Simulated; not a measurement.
# Na6Mo2H6Al2, PBEsol: a self-consistent calculation at fixed positions

Program: an electronic-structure code (development build), plane waves with its own PAW datasets. The cell is disordered. It was generated, and needn't be a real material.

## Input

Lengths are in Å, energies in eV and positions fractional. Keys for the starting density, mixing and convergence are left out.

```yaml
crystal:
  lattice:
    - [8.015532, 1.360434, -0.452038]
    - [-1.166325, 6.280469, 1.017878]
    - [-1.109352, 0.328459, 5.847278]
  atoms:
    - { symbol: Na, position: [0.988419, 0.822648, 0.626075] }
    - { symbol: Na, position: [0.907487, 0.573635, 0.122995] }
    - { symbol: Na, position: [0.280482, 0.347338, 0.255327] }
    - { symbol: Na, position: [0.737244, 0.436871, 0.63893] }
    - { symbol: Mo, position: [0.247316, 0.139697, 0.807851], spin: 2.0 }
    - { symbol: Mo, position: [0.616193, 0.972401, 0.691315], spin: 2.0 }
    - { symbol: H, position: [0.521347, 0.204474, 0.173702] }
    - { symbol: H, position: [0.235978, 0.749312, 0.944965] }
    - { symbol: H, position: [0.125917, 0.501229, 0.459129] }
    - { symbol: H, position: [0.96494, 0.197898, 0.648076] }
    - { symbol: Na, position: [0.488784, 0.818963, 0.223441] }
    - { symbol: Na, position: [0.361279, 0.607902, 0.698578] }
    - { symbol: Al, position: [0.808951, 0.008108, 0.138891] }
    - { symbol: Al, position: [0.137414, 0.913552, 0.214073] }
    - { symbol: H, position: [0.616568, 0.587932, 0.067836] }
    - { symbol: H, position: [0.498658, 0.264793, 0.758607] }
kpoints:
  mp_grid: { grid: [3, 3, 3], shift: [0.5, 0.5, 0.0] }
magnetization:
  spin_polarized: true
scf:
  occupations: { method: cold, width: 0.1488 }
hamiltonian:
  pseudopotentials: { kind: paw }
  xc: pbesol
basis:
  ecutwfc: 420
```

## Result

- Free energy: -19780.8163 eV per cell, -1236.3010 eV per atom (its zero depends on the PAW datasets)
- Energy extrapolated to zero smearing: -19780.8111 eV per cell
- Valence electrons: 94
- k-points at the start of the run: 14
- Spin: collinear
- Total spin moment of the cell: about 6.2 μB

Electrons near each atom are the smooth valence density's integral over a sphere (radii in Å: Na 1.40, Mo 1.40, H 0.66, Al 1.40). The spheres may overlap, only waves up to 11 Å⁻¹ are summed, and the values aren't ionic charges. The spin moments are the program's own, from other spheres that don't overlap.

| Atom | Electrons | Spin moment, μB |
|---|---|---|
| Na 1 | 8.35 | 0.00 |
| Na 2 | 8.30 | -0.01 |
| Na 3 | 8.28 | 0.01 |
| Na 4 | 8.24 | 0.01 |
| Mo 5 | 12.17 | 1.69 |
| Mo 6 | 12.18 | 2.13 |
| H 7 | 0.50 | -0.06 |
| H 8 | 0.56 | -0.01 |
| H 9 | 0.55 | -0.05 |
| H 10 | 0.53 | -0.04 |
| Na 11 | 8.38 | 0.00 |
| Na 12 | 8.34 | 0.01 |
| Al 13 | 1.81 | -0.07 |
| Al 14 | 1.87 | -0.03 |
| H 15 | 0.54 | -0.01 |
| H 16 | 0.56 | -0.02 |

Long-wave Fourier components of the smooth valence density, as its integral over the cell times exp(-iG·r), in electrons:

| h k l | d, Å | Re | Im |
|---|---|---|---|
| 1 0 0 | 7.923 | -8.47 | -6.18 |
| 0 1 0 | 6.274 | 3.46 | 6.17 |
| 0 0 1 | 5.630 | -4.14 | 16.8 |
| 1 0 -1 | 5.186 | 3.56 | -2.39 |
| 1 1 0 | 4.999 | -16.4 | -0.33 |
| 1 -1 0 | 4.841 | 2.99 | -1.73 |
| 0 1 1 | 4.810 | 3.07 | 8.84 |
| 1 -1 -1 | 4.463 | -4.32 | -4.76 |
| 1 0 1 | 4.160 | -1.19 | -7.86 |
| 2 0 0 | 3.962 | -5.88 | 5.46 |
| 1 1 1 | 3.831 | -11.0 | 2.46 |
| 0 1 -1 | 3.761 | -2.77 | -12.9 |
| 2 0 -1 | 3.659 | -10.5 | 15.9 |
| 1 1 -1 | 3.652 | -7.98 | -16.3 |

This state isn't known to be the ground state.
